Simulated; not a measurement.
# LaMgN2O6Se, r2SCAN: a self-consistent calculation at fixed positions

Program: an electronic-structure code (development build), plane waves with its own PAW datasets. The cell is a crystal's, with a point defect. It was generated, and needn't be a real material.

## Input

Lengths are in Å, energies in eV and positions fractional. Keys for the starting density, mixing and convergence are left out.

```yaml
crystal:
  lattice:
    - [2.65786, 4.822208, 0.036723]
    - [-2.371762, 4.65703, 0.059288]
    - [-0.120561, -3.097852, 5.664006]
  atoms:
    - { symbol: La, position: [0.018104, 0.010029, 0.021993] }
    - { symbol: Mg, position: [0.509689, 0.470741, 0.518419] }
    - { symbol: "N", position: [0.247934, 0.230179, 0.746334] }
    - { symbol: "N", position: [0.75882, 0.757389, 0.262686] }
    - { symbol: O, position: [0.507385, 0.942581, 0.732568] }
    - { symbol: O, position: [0.269713, 0.502842, 0.748992] }
    - { symbol: O, position: [0.976598, 0.279251, 0.739787] }
    - { symbol: O, position: [0.515558, 0.020222, 0.267369] }
    - { symbol: O, position: [0.73795, 0.507386, 0.269983] }
    - { symbol: O, position: [0.057701, 0.711193, 0.268199] }
    - { symbol: Se, position: [0.941918, 0.66559, 0.501345] }
kpoints:
  mp_grid: { grid: [4, 4, 3], shift: [0.5, 0.0, 0.0] }
magnetization:
  spin_polarized: false
scf:
  occupations: { method: fermi_dirac, width: 0.0432 }
  lower_state_search: "off"
hamiltonian:
  pseudopotentials: { kind: paw }
  xc: r2scan
basis:
  ecutwfc: 500
```

## Result

- Free energy: -17831.4564 eV per cell, -1621.0415 eV per atom (its zero depends on the PAW datasets)
- Energy extrapolated to zero smearing: -17831.4380 eV per cell
- Valence electrons: 83
- k-points at the start of the run: 24
- Spin: not polarised

Electrons near each atom are the smooth valence density's integral over a sphere (radii in Å: La 1.40, Mg 1.40, N 1.02, O 0.95, Se 1.40). The spheres may overlap, only waves up to 11 Å⁻¹ are summed, and the values aren't ionic charges.

| Atom | Electrons |
|---|---|
| La 1 | 8.14 |
| Mg 2 | 8.95 |
| N 3 | 5.66 |
| N 4 | 6.53 |
| O 5 | 5.80 |
| O 6 | 5.84 |
| O 7 | 5.87 |
| O 8 | 6.06 |
| O 9 | 6.07 |
| O 10 | 5.78 |
| Se 11 | 17.70 |

Long-wave Fourier components of the smooth valence density, as its integral over the cell times exp(-iG·r), in electrons:

| h k l | d, Å | Re | Im |
|---|---|---|---|
| 0 0 1 | 5.695 | -18.3 | 0.18 |
| 1 1 -1 | 4.535 | 6.62 | -9.81 |
| 1 0 0 | 4.404 | 9.42 | 3.92 |
| 0 1 0 | 4.211 | -9.98 | 10.7 |
| 1 1 0 | 4.177 | -12.4 | 7.44 |
| 1 0 -1 | 4.018 | -12.8 | -4.56 |
| 0 1 -1 | 3.830 | 4.32 | -8.82 |
| 1 1 -2 | 3.137 | 16.8 | 10.5 |
| 1 0 1 | 3.118 | 14.0 | -6.95 |
| 0 1 1 | 3.067 | 29.2 | -10.1 |
| 0 0 2 | 2.847 | -10.0 | -1.03 |
| 1 1 1 | 2.799 | 8.66 | -7.44 |
| 2 1 -1 | 2.751 | 16.9 | -1.05 |
| 1 0 -2 | 2.732 | 7.98 | 3.08 |

This state isn't known to be the ground state.
